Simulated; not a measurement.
# Au2Sr2Sb2, PBE: a self-consistent calculation at fixed positions

Program: an electronic-structure code (development build), plane waves with its own PAW datasets. The cell matches entry 1510286 of the Crystallography Open Database, at 1.015 times its volume per atom.

## Input

Lengths are in Å, energies in eV and positions fractional. Keys for the starting density, mixing and convergence are left out.

```yaml
crystal:
  lattice:
    - [2.34756, 4.066092, 0.0]
    - [-2.34756, 4.066092, 0.0]
    - [0.0, 0.0, 8.739032]
  atoms:
    - { symbol: Au, position: [0.0, 0.0, 0.0] }
    - { symbol: Au, position: [0.0, 0.0, 0.5] }
    - { symbol: Sr, position: [0.3333, 0.3334, 0.25] }
    - { symbol: Sr, position: [0.6666, 0.6667, 0.75] }
    - { symbol: Sb, position: [0.3333, 0.3334, 0.75] }
    - { symbol: Sb, position: [0.6666, 0.6667, 0.25] }
kpoints:
  mp_grid: { grid: [5, 5, 2], shift: [0.0, 0.0, 0.0] }
magnetization:
  spin_polarized: false
scf:
  occupations: { method: cold, width: 0.0805 }
  lower_state_search: "off"
hamiltonian:
  pseudopotentials: { kind: paw }
  xc: pbe
basis:
  ecutwfc: 420
```

## Result

- Free energy: -46354.0105 eV per cell, -7725.6684 eV per atom (its zero depends on the PAW datasets)
- Energy extrapolated to zero smearing: -46354.0092 eV per cell
- Valence electrons: 88
- k-points at the start of the run: 18
- Spin: not polarised

Electrons near each atom are the smooth valence density's integral over a sphere (radii in Å: Au 1.40, Sr 1.40, Sb 1.40). The spheres may overlap, only waves up to 11 Å⁻¹ are summed, and the values aren't ionic charges.

| Atom | Electrons |
|---|---|
| Au 1 | 17.66 |
| Au 2 | 17.66 |
| Sr 3 | 8.34 |
| Sr 4 | 8.34 |
| Sb 5 | 13.27 |
| Sb 6 | 13.27 |

Long-wave Fourier components of the smooth valence density, as its integral over the cell times exp(-iG·r), in electrons:

| h k l | d, Å | Re | Im |
|---|---|---|---|
| 0 0 2 | 4.370 | -6.18 | 0.00 |
| 0 1 0 | 4.066 | 11.8 | 0.01 |
| 1 0 0 | 4.066 | 11.8 | -0.01 |
| 1 1 0 | 4.066 | 11.8 | 0.00 |
| 0 1 1 | 3.687 | 8.05 | 0.00 |
| 0 1 -1 | 3.687 | -8.05 | 0.00 |
| 1 0 1 | 3.687 | 8.05 | 0.00 |
| 1 0 -1 | 3.687 | -8.05 | 0.00 |
| 1 1 1 | 3.687 | -8.05 | 0.00 |
| 1 1 -1 | 3.687 | 8.05 | 0.00 |
| 0 1 2 | 2.977 | 36.7 | 0.00 |
| 0 1 -2 | 2.977 | 36.7 | 0.00 |
| 1 0 2 | 2.977 | 36.7 | 0.00 |
| 1 0 -2 | 2.977 | 36.7 | 0.00 |

This state isn't known to be the ground state.
